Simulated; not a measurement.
# N4Ni2, PBEsol: a self-consistent calculation at fixed positions

Program: an electronic-structure code (development build), plane waves with its own PAW datasets. The cell is a known structure type with other elements put in, at an estimated volume. It was generated, and needn't be a real material.

## Input

Lengths are in Å, energies in eV and positions fractional. Keys for the starting density, mixing and convergence are left out.

```yaml
crystal:
  lattice:
    - [4.422721, 0.0, 0.0]
    - [0.0, 4.422721, 0.0]
    - [0.0, 0.0, 3.127908]
  atoms:
    - { symbol: "N", position: [0.313, 0.313, 0.0] }
    - { symbol: "N", position: [0.187, 0.813, 0.5] }
    - { symbol: "N", position: [0.687, 0.687, 0.0] }
    - { symbol: "N", position: [0.813, 0.187, 0.5] }
    - { symbol: Ni, position: [0.0, 0.0, 0.0] }
    - { symbol: Ni, position: [0.5, 0.5, 0.5] }
kpoints:
  mp_grid: { grid: [4, 4, 6], shift: [0.5, 0.5, 0.5] }
magnetization:
  spin_polarized: false
scf:
  occupations: { method: methfessel_paxton, width: 0.0161 }
  lower_state_search: "off"
hamiltonian:
  pseudopotentials: { kind: paw }
  xc: pbesol
basis:
  ecutwfc: 420
```

## Result

- Free energy: -13115.3256 eV per cell, -2185.8876 eV per atom (its zero depends on the PAW datasets)
- Energy extrapolated to zero smearing: -13115.3254 eV per cell
- Valence electrons: 56
- k-points at the start of the run: 9
- Spin: not polarised

Electrons near each atom are the smooth valence density's integral over a sphere (radii in Å: N 1.02, Ni 1.38). The spheres may overlap, only waves up to 11 Å⁻¹ are summed, and the values aren't ionic charges.

| Atom | Electrons |
|---|---|
| N 1 | 4.52 |
| N 2 | 4.52 |
| N 3 | 4.52 |
| N 4 | 4.52 |
| Ni 5 | 18.58 |
| Ni 6 | 18.58 |

Long-wave Fourier components of the smooth valence density, as its integral over the cell times exp(-iG·r), in electrons:

| h k l | d, Å | Re | Im |
|---|---|---|---|
| 1 1 0 | 3.127 | 29.3 | 0.00 |
| 1 -1 0 | 3.127 | 29.3 | 0.00 |
| 0 1 1 | 2.554 | 20.4 | 0.00 |
| 0 1 -1 | 2.554 | 20.4 | 0.00 |
| 1 0 1 | 2.554 | 20.4 | 0.00 |
| 1 0 -1 | 2.554 | 20.4 | 0.00 |
| 1 1 1 | 2.212 | -7.77 | 0.00 |
| 1 1 -1 | 2.212 | -7.77 | 0.00 |
| 1 -1 1 | 2.212 | 7.77 | 0.00 |
| 1 -1 -1 | 2.212 | 7.77 | 0.00 |
| 0 2 0 | 2.211 | 16.0 | 0.00 |
| 2 0 0 | 2.211 | 16.0 | 0.00 |
| 1 2 0 | 1.978 | 5.08 | 0.00 |
| 1 -2 0 | 1.978 | -5.08 | 0.00 |

This state isn't known to be the ground state.
